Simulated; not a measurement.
# BrBi2O4Rh, r2SCAN with spin-orbit coupling: a self-consistent calculation at fixed positions

Program: an electronic-structure code (development build), plane waves with its own PAW datasets. The cell is a known structure type with other elements put in, at an estimated volume. It was generated, and needn't be a real material.

## Input

Lengths are in Å, energies in eV and positions fractional. Keys for the starting density, mixing and convergence are left out.

```yaml
crystal:
  lattice:
    - [3.766947, 0.0, 0.0]
    - [0.0, 3.766947, 0.0]
    - [0.0, 0.0, 8.9356]
  atoms:
    - { symbol: Br, position: [0.0, 0.0, 0.5] }
    - { symbol: Bi, position: [0.5, 0.5, 0.7293] }
    - { symbol: Bi, position: [0.5, 0.5, 0.2707] }
    - { symbol: O, position: [0.5, 0.0, 0.851] }
    - { symbol: O, position: [0.0, 0.5, 0.851] }
    - { symbol: O, position: [0.5, 0.0, 0.149] }
    - { symbol: O, position: [0.0, 0.5, 0.149] }
    - { symbol: Rh, position: [0.0, 0.0, 0.0] }
kpoints:
  mp_grid: { grid: [5, 5, 2], shift: [0.0, 0.0, 0.0] }
magnetization:
  noncollinear: true
  spin_orbit: true
scf:
  occupations: { method: fermi_dirac }
hamiltonian:
  pseudopotentials: { kind: paw_fr }
  xc: r2scan
basis:
  ecutwfc: 500
```

## Result

- Free energy: -36222.4407 eV per cell, -4527.8051 eV per atom (its zero depends on the PAW datasets)
- Energy extrapolated to zero smearing: -36222.3513 eV per cell
- Valence electrons: 78
- k-points at the start of the run: 12
- Spin: spinor wavefunctions, with every site's spin moment under 0.01 μB

Electrons near each atom are the smooth valence density's integral over a sphere (radii in Å: Br 1.40, Bi 1.40, O 0.95, Rh 1.40). The spheres may overlap, only waves up to 11 Å⁻¹ are summed, and the values aren't ionic charges.

| Atom | Electrons |
|---|---|
| Br 1 | 6.14 |
| Bi 2 | 12.88 |
| Bi 3 | 12.88 |
| O 4 | 5.67 |
| O 5 | 5.67 |
| O 6 | 5.67 |
| O 7 | 5.67 |
| Rh 8 | 15.77 |

Long-wave Fourier components of the smooth valence density, as its integral over the cell times exp(-iG·r), in electrons:

| h k l | d, Å | Re | Im |
|---|---|---|---|
| 0 0 1 | 8.936 | 19.8 | 0.00 |
| 0 0 2 | 4.468 | -8.77 | 0.00 |
| 0 1 0 | 3.767 | -2.76 | 0.00 |
| 1 0 0 | 3.767 | -2.76 | 0.00 |
| 0 1 1 | 3.471 | 10.6 | 0.00 |
| 0 1 -1 | 3.471 | 10.6 | 0.00 |
| 1 0 1 | 3.471 | 10.6 | 0.00 |
| 1 0 -1 | 3.471 | 10.6 | 0.00 |
| 0 0 3 | 2.978 | -3.07 | 0.00 |
| 0 1 2 | 2.880 | 27.4 | 0.00 |
| 0 1 -2 | 2.880 | 27.4 | 0.00 |
| 1 0 2 | 2.880 | 27.4 | 0.00 |
| 1 0 -2 | 2.880 | 27.4 | 0.00 |
| 1 1 0 | 2.664 | 9.08 | 0.00 |

A later search on this cell and these settings reached a lower state, so the state above isn't the ground state.
